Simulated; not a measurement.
# Ta2S4, LDA: a self-consistent calculation at fixed positions

Program: an electronic-structure code (development build), plane waves with its own PAW datasets. The cell is strained, with displaced atoms. It was generated, and needn't be a real material.

## Input

Lengths are in Å, energies in eV and positions fractional. Keys for the starting density, mixing and convergence are left out.

```yaml
crystal:
  lattice:
    - [3.278963, 0.079728, -0.027652]
    - [-1.570435, 2.933852, 0.095608]
    - [-0.100937, 0.344709, 12.310432]
  atoms:
    - { symbol: Ta, position: [0.989366, 0.981412, 0.247051] }
    - { symbol: Ta, position: [0.013733, 0.017371, 0.751987] }
    - { symbol: S, position: [0.340223, 0.669198, 0.128254] }
    - { symbol: S, position: [0.669939, 0.320503, 0.611243] }
    - { symbol: S, position: [0.347549, 0.683715, 0.377075] }
    - { symbol: S, position: [0.643009, 0.326772, 0.877223] }
kpoints:
  mp_grid: { grid: [6, 6, 2], shift: [0.0, 0.5, 0.5] }
magnetization:
  spin_polarized: false
scf:
  occupations: { method: fermi_dirac }
  lower_state_search: "off"
hamiltonian:
  pseudopotentials: { kind: paw }
  xc: lda
basis:
  ecutwfc: 420
```

## Result

- Free energy: -22849.4484 eV per cell, -3808.2414 eV per atom (its zero depends on the PAW datasets)
- Energy extrapolated to zero smearing: -22849.3797 eV per cell
- Valence electrons: 50
- k-points at the start of the run: 36
- Spin: not polarised

Electrons near each atom are the smooth valence density's integral over a sphere (radii in Å: Ta 1.40, S 1.32). The spheres may overlap, only waves up to 11 Å⁻¹ are summed, and the values aren't ionic charges.

| Atom | Electrons |
|---|---|
| Ta 1 | 11.41 |
| Ta 2 | 11.23 |
| S 3 | 5.51 |
| S 4 | 5.28 |
| S 5 | 5.40 |
| S 6 | 5.43 |

Long-wave Fourier components of the smooth valence density, as its integral over the cell times exp(-iG·r), in electrons:

| h k l | d, Å | Re | Im |
|---|---|---|---|
| 0 0 1 | 12.295 | -0.04 | -0.45 |
| 0 0 2 | 6.147 | -20.5 | -0.06 |
| 0 0 3 | 4.098 | -1.73 | 0.80 |
| 0 0 4 | 3.074 | 2.74 | -0.25 |
| 0 1 0 | 2.968 | 8.25 | 0.08 |
| 1 0 0 | 2.928 | 7.09 | -0.16 |
| 0 1 1 | 2.922 | 7.74 | 0.10 |
| 1 0 1 | 2.856 | -4.48 | -0.17 |
| 0 1 -1 | 2.849 | -7.31 | -0.06 |
| 1 0 -1 | 2.842 | 4.64 | -0.34 |
| 1 -1 0 | 2.811 | 7.44 | -0.12 |
| 1 -1 -1 | 2.766 | -4.32 | -0.20 |
| 0 1 2 | 2.733 | -11.7 | -0.44 |
| 1 -1 1 | 2.716 | 5.37 | 0.00 |

This state isn't known to be the ground state.
